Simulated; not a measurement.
# Mg4Bi4Ca2, r2SCAN: a self-consistent calculation at fixed positions

Program: an electronic-structure code (development build), plane waves with its own PAW datasets. The cell is strained, with displaced atoms. It was generated, and needn't be a real material.

## Input

Lengths are in Å, energies in eV and positions fractional. Keys for the starting density, mixing and convergence are left out.

```yaml
crystal:
  lattice:
    - [7.285818, 4.249601, 0.085164]
    - [-2.429296, 4.250797, -0.037823]
    - [0.099846, -0.013266, 8.004196]
  atoms:
    - { symbol: Mg, position: [0.150435, 0.501641, 0.615755] }
    - { symbol: Mg, position: [0.684993, 0.991755, 0.624866] }
    - { symbol: Mg, position: [0.319778, 0.016592, 0.380823] }
    - { symbol: Mg, position: [0.85163, 0.510126, 0.355855] }
    - { symbol: Bi, position: [0.174776, 0.541166, 0.253605] }
    - { symbol: Bi, position: [0.667775, 0.9817, 0.236678] }
    - { symbol: Bi, position: [0.3139, 0.00896, 0.725868] }
    - { symbol: Bi, position: [0.824391, 0.517387, 0.76136] }
    - { symbol: Ca, position: [0.99533, 0.012042, 0.99261] }
    - { symbol: Ca, position: [0.498098, 0.483772, 0.006491] }
kpoints:
  mp_grid: { grid: [2, 4, 3], shift: [0.5, 0.0, 0.0] }
magnetization:
  spin_polarized: false
scf:
  occupations: { method: fermi_dirac, width: 0.0724 }
  lower_state_search: "off"
hamiltonian:
  pseudopotentials: { kind: paw }
  xc: r2scan
basis:
  ecutwfc: 500
```

## Result

- Free energy: -60999.4634 eV per cell, -6099.9463 eV per atom (its zero depends on the PAW datasets)
- Energy extrapolated to zero smearing: -60999.4634 eV per cell
- Valence electrons: 120
- k-points at the start of the run: 12
- Spin: not polarised

Electrons near each atom are the smooth valence density's integral over a sphere (radii in Å: Mg 1.40, Bi 1.40, Ca 1.40). The spheres may overlap, only waves up to 11 Å⁻¹ are summed, and the values aren't ionic charges.

| Atom | Electrons |
|---|---|
| Mg 1 | 8.82 |
| Mg 2 | 8.73 |
| Mg 3 | 8.84 |
| Mg 4 | 8.76 |
| Bi 5 | 13.06 |
| Bi 6 | 13.00 |
| Bi 7 | 13.03 |
| Bi 8 | 13.03 |
| Ca 9 | 8.27 |
| Ca 10 | 8.26 |

Long-wave Fourier components of the smooth valence density, as the integral over the cell of the density times exp(-iG·r), in electrons:

| h k l | d, Å | Re | Im |
|---|---|---|---|
| 1 0 0 | 8.433 | 3.64 | -0.49 |
| 0 0 1 | 8.002 | -8.61 | -0.96 |
| 1 0 1 | 5.864 | -2.19 | 6.31 |
| 1 0 -1 | 5.747 | -0.50 | 3.61 |
| 0 1 0 | 4.895 | 0.33 | 3.79 |
| 1 1 0 | 4.250 | -22.9 | 1.76 |
| 1 -1 0 | 4.217 | -19.4 | -2.54 |
| 2 0 0 | 4.216 | -27.1 | -0.63 |
| 0 1 -1 | 4.205 | -4.66 | -2.60 |
| 0 1 1 | 4.147 | 1.09 | 0.41 |
| 0 0 2 | 4.001 | -27.5 | -3.01 |
| 1 -1 1 | 3.767 | 38.3 | 4.82 |
| 2 0 1 | 3.762 | 11.1 | -1.95 |
| 1 1 -1 | 3.759 | 8.07 | 1.02 |

This state isn't known to be the ground state.
